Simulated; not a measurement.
# C6N2I2, a composed functional: a self-consistent calculation at fixed positions

Program: an electronic-structure code (development build), plane waves with its own PAW datasets. The cell is a known structure type with other elements put in, then strained and with its atoms displaced. It was generated, and needn't be a real material.

## Input

Lengths are in Å, energies in eV and positions fractional. Keys for the starting density, mixing and convergence are left out.

```yaml
crystal:
  lattice:
    - [5.484951, 0.084552, 0.03759]
    - [0.102448, 6.678657, -0.033829]
    - [-0.621805, -0.044111, 6.621467]
  atoms:
    - { symbol: C, position: [0.025331, 0.253723, 0.740088] }
    - { symbol: C, position: [0.972288, 0.723978, 0.265023] }
    - { symbol: C, position: [0.876007, 0.256322, 0.861689] }
    - { symbol: C, position: [0.136831, 0.740316, 0.103055] }
    - { symbol: C, position: [0.708593, 0.248201, 0.0185] }
    - { symbol: C, position: [0.299297, 0.744272, 0.968045] }
    - { symbol: "N", position: [0.58598, 0.25201, 0.17367] }
    - { symbol: "N", position: [0.412846, 0.735739, 0.825848] }
    - { symbol: I, position: [0.252191, 0.247233, 0.533931] }
    - { symbol: I, position: [0.744808, 0.766467, 0.47944] }
kpoints:
  mp_grid: { grid: [2, 2, 2], shift: [0, 0, 0] }
magnetization:
  spin_polarized: false
scf:
  occupations: { method: fermi_dirac }
hamiltonian:
  pseudopotentials: { kind: paw }
  xc: { preset: r2scan0, exx: 0.315 }
basis:
  ecutwfc: 500
```

## Result

The hybrid ran on the mesh above. Its free energy and density were then corrected to a 4×3×3 mesh, by adding the change that an r2SCAN run showed between the two meshes.

- Free energy: -17321.5731 eV per cell, -1732.1573 eV per atom (its zero depends on the PAW datasets)
- Valence electrons: 68
- k-points at the start of the run: 8
- Spin: not polarised

Electrons near each atom are the smooth valence density's integral over a sphere (radii in Å: C 1.06, N 1.02, I 1.40). The spheres may overlap, only waves up to 11 Å⁻¹ are summed, and the values aren't ionic charges.

| Atom | Electrons |
|---|---|
| C 1 | 4.45 |
| C 2 | 3.74 |
| C 3 | 4.61 |
| C 4 | 4.23 |
| C 5 | 4.40 |
| C 6 | 5.03 |
| N 7 | 4.95 |
| N 8 | 5.22 |
| I 9 | 15.20 |
| I 10 | 15.10 |

Long-wave Fourier components of the smooth valence density, as the integral over the cell of the density times exp(-iG·r), in electrons:

| h k l | d, Å | Re | Im |
|---|---|---|---|
| 0 1 0 | 6.676 | 0.20 | -0.16 |
| 0 0 1 | 6.625 | -13.7 | 2.12 |
| 1 0 0 | 5.463 | 1.05 | -0.20 |
| 0 1 -1 | 4.728 | -8.51 | 0.29 |
| 0 1 1 | 4.678 | 4.41 | 0.23 |
| 1 0 -1 | 4.406 | -8.87 | -1.01 |
| 1 1 0 | 4.291 | -12.5 | 0.69 |
| 1 -1 0 | 4.168 | 11.6 | 2.00 |
| 1 0 1 | 4.047 | 5.04 | -0.13 |
| 1 1 -1 | 3.731 | 18.9 | -0.66 |
| 1 -1 -1 | 3.626 | -18.5 | -2.04 |
| 1 1 1 | 3.485 | 44.7 | -0.42 |
| 1 -1 1 | 3.437 | -43.9 | 0.16 |
| 0 2 0 | 3.338 | -43.3 | 0.27 |

This state isn't known to be the ground state.
